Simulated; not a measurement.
# Li3Sn, r2SCAN: a self-consistent calculation at fixed positions

Program: an electronic-structure code (development build), plane waves with its own PAW datasets. The cell is a known structure type with other elements put in, at an estimated volume. It was generated, and needn't be a real material.

## Input

Lengths are in Å, energies in eV and positions fractional. Keys for the starting density, mixing and convergence are left out.

```yaml
crystal:
  lattice:
    - [0.0, 3.266564, 3.266564]
    - [3.266564, 0.0, 3.266564]
    - [3.266564, 3.266564, 0.0]
  atoms:
    - { symbol: Li, position: [0.25, 0.25, 0.25] }
    - { symbol: Li, position: [0.75, 0.75, 0.75] }
    - { symbol: Sn, position: [0.0, 0.0, 0.0] }
    - { symbol: Li, position: [0.5, 0.5, 0.5] }
kpoints:
  mp_grid: { grid: [5, 5, 5], shift: [0.0, 0.0, 0.0] }
magnetization:
  spin_polarized: false
scf:
  occupations: { method: fermi_dirac }
  lower_state_search: "off"
hamiltonian:
  pseudopotentials: { kind: paw }
  xc: r2scan
basis:
  ecutwfc: 500
```

## Result

- Free energy: -6655.7472 eV per cell, -1663.9368 eV per atom (its zero depends on the PAW datasets)
- Energy extrapolated to zero smearing: -6655.7231 eV per cell
- Valence electrons: 23
- k-points at the start of the run: 10
- Spin: not polarised

Electrons near each atom are the smooth valence density's integral over a sphere (radii in Å: Li 1.40, Sn 1.40). The spheres may overlap, only waves up to 11 Å⁻¹ are summed, and the values aren't ionic charges.

| Atom | Electrons |
|---|---|
| Li 1 | 2.76 |
| Li 2 | 2.76 |
| Sn 3 | 12.31 |
| Li 4 | 2.54 |

Long-wave Fourier components of the smooth valence density, as its integral over the cell times exp(-iG·r), in electrons:

| h k l | d, Å | Re | Im |
|---|---|---|---|
| 0 0 1 | 3.772 | 7.68 | 0.00 |
| 0 1 0 | 3.772 | 7.68 | 0.00 |
| 1 0 0 | 3.772 | 7.68 | 0.00 |
| 1 1 1 | 3.772 | 7.68 | 0.00 |
| 0 1 1 | 3.267 | 6.78 | 0.00 |
| 1 0 1 | 3.267 | 6.78 | 0.00 |
| 1 1 0 | 3.267 | 6.78 | 0.00 |
| 0 1 -1 | 2.310 | 11.0 | 0.00 |
| 1 0 -1 | 2.310 | 11.0 | 0.00 |
| 1 1 2 | 2.310 | 11.0 | 0.00 |
| 1 2 1 | 2.310 | 11.0 | 0.00 |
| 1 -1 0 | 2.310 | 11.0 | 0.00 |
| 2 1 1 | 2.310 | 11.0 | 0.00 |
| 0 1 2 | 1.970 | 3.58 | 0.00 |

This state isn't known to be the ground state.
